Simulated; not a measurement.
# SnCoS4Cu2Ru, PBE: a self-consistent calculation at fixed positions

Program: an electronic-structure code (development build), plane waves with its own PAW datasets. The cell is a crystal's, with a point defect. It was generated, and needn't be a real material.

## Input

Lengths are in Å, energies in eV and positions fractional. Keys for the starting density, mixing and convergence are left out.

```yaml
crystal:
  lattice:
    - [-0.110278, 5.438838, -0.073632]
    - [5.621527, -0.110278, 0.063258]
    - [2.692379, 2.737897, -5.424199]
  atoms:
    - { symbol: Sn, position: [0.539659, 0.489043, 0.999495] }
    - { symbol: Co, position: [0.998588, 0.036037, 0.99516] }
    - { symbol: S, position: [0.385204, 0.420006, 0.725538] }
    - { symbol: S, position: [0.647474, 0.111691, 0.259794] }
    - { symbol: S, position: [0.868626, 0.860267, 0.754299] }
    - { symbol: S, position: [0.100239, 0.622996, 0.30698] }
    - { symbol: Cu, position: [0.788543, 0.257119, 0.467861] }
    - { symbol: Cu, position: [0.243492, 0.772233, 0.48157] }
    - { symbol: Ru, position: [0.170973, 0.276845, 0.59482] }
kpoints:
  mp_grid: { grid: [4, 4, 4], shift: [0.0, 0.5, 0.5] }
magnetization:
  spin_polarized: false
scf:
  occupations: { method: fermi_dirac }
  lower_state_search: "off"
hamiltonian:
  pseudopotentials: { kind: paw }
  xc: pbe
basis:
  ecutwfc: 420
```

## Result

- Free energy: -33884.6279 eV per cell, -3764.9587 eV per atom (its zero depends on the PAW datasets)
- Energy extrapolated to zero smearing: -33884.4802 eV per cell
- Valence electrons: 109
- k-points at the start of the run: 32
- Spin: not polarised

Electrons near each atom are the smooth valence density's integral over a sphere (radii in Å: Sn 1.40, Co 1.39, S 1.32, Cu 1.40, Ru 1.40). The spheres may overlap, only waves up to 11 Å⁻¹ are summed, and the values aren't ionic charges.

| Atom | Electrons |
|---|---|
| Sn 1 | 12.49 |
| Co 2 | 16.84 |
| S 3 | 5.88 |
| S 4 | 5.55 |
| S 5 | 5.67 |
| S 6 | 5.69 |
| Cu 7 | 18.79 |
| Cu 8 | 19.06 |
| Ru 9 | 15.83 |

Long-wave Fourier components of the smooth valence density, as its integral over the cell times exp(-iG·r), in electrons:

| h k l | d, Å | Re | Im |
|---|---|---|---|
| 0 0 1 | 5.417 | -21.1 | 2.92 |
| 0 1 0 | 5.032 | 2.17 | -15.8 |
| 0 1 1 | 4.942 | 10.1 | 3.59 |
| 1 0 1 | 4.910 | 2.53 | 16.3 |
| 1 0 0 | 4.807 | 15.9 | -7.78 |
| 1 -1 0 | 3.985 | 0.78 | 8.76 |
| 1 1 1 | 3.831 | 2.55 | -7.12 |
| 1 -1 1 | 3.265 | 40.6 | 16.1 |
| 1 -1 -1 | 3.157 | 47.1 | -25.3 |
| 1 1 2 | 3.133 | 42.0 | -2.73 |
| 1 1 0 | 3.122 | 40.4 | -2.25 |
| 0 1 -1 | 3.068 | 1.67 | 5.77 |
| 1 0 2 | 3.045 | 0.18 | -3.55 |
| 0 1 2 | 3.007 | -2.93 | -4.46 |

This state isn't known to be the ground state.
